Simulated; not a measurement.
# Hf2As2, PBE with spin-orbit coupling: a self-consistent calculation at fixed positions

Program: an electronic-structure code (development build), plane waves with its own PAW datasets. The cell is a known structure type with other elements put in, at an estimated volume. It was generated, and needn't be a real material.

## Input

Lengths are in Å, energies in eV and positions fractional. Keys for the starting density, mixing and convergence are left out.

```yaml
crystal:
  lattice:
    - [4.16537, 0.0, 0.0]
    - [-2.082685, 3.607317, 0.0]
    - [0.0, 0.0, 5.928387]
  atoms:
    - { symbol: Hf, position: [0.0, 0.0, 0.0] }
    - { symbol: Hf, position: [0.0, 0.0, 0.5] }
    - { symbol: As, position: [0.33333, 0.66667, 0.25] }
    - { symbol: As, position: [0.66666, 0.33333, 0.75] }
kpoints:
  mp_grid: { grid: [5, 5, 3], shift: [0.0, 0.0, 0.5] }
magnetization:
  noncollinear: true
  spin_orbit: true
scf:
  occupations: { method: fermi_dirac, width: 0.0878 }
hamiltonian:
  pseudopotentials: { kind: paw_fr }
  xc: pbe
basis:
  ecutwfc: 420
```

## Result

- Free energy: -41195.7139 eV per cell, -10298.9285 eV per atom (its zero depends on the PAW datasets)
- Energy extrapolated to zero smearing: -41195.6857 eV per cell
- Valence electrons: 82
- k-points at the start of the run: 10
- Spin: spinor wavefunctions, with every site's spin moment under 0.01 μB

Electrons near each atom are the smooth valence density's integral over a sphere (radii in Å: Hf 1.40, As 1.40). The spheres may overlap, only waves up to 11 Å⁻¹ are summed, and the values aren't ionic charges.

| Atom | Electrons |
|---|---|
| Hf 1 | 23.93 |
| Hf 2 | 23.93 |
| As 3 | 14.24 |
| As 4 | 14.24 |

Long-wave Fourier components of the smooth valence density, as its integral over the cell times exp(-iG·r), in electrons:

| h k l | d, Å | Re | Im |
|---|---|---|---|
| 0 1 0 | 3.607 | 27.4 | 0.00 |
| 1 0 0 | 3.607 | 27.4 | 0.00 |
| 1 -1 0 | 3.607 | 27.4 | 0.00 |
| 0 1 1 | 3.082 | 17.7 | 0.00 |
| 0 1 -1 | 3.082 | -17.7 | 0.00 |
| 1 0 1 | 3.082 | -17.7 | 0.00 |
| 1 0 -1 | 3.082 | 17.7 | 0.00 |
| 1 -1 1 | 3.082 | 17.7 | 0.00 |
| 1 -1 -1 | 3.082 | -17.7 | 0.00 |
| 0 0 2 | 2.964 | 14.1 | 0.00 |
| 0 1 2 | 2.290 | 35.9 | 0.00 |
| 0 1 -2 | 2.290 | 35.9 | 0.00 |
| 1 0 2 | 2.290 | 35.9 | 0.00 |
| 1 0 -2 | 2.290 | 35.9 | 0.00 |

This state isn't known to be the ground state.
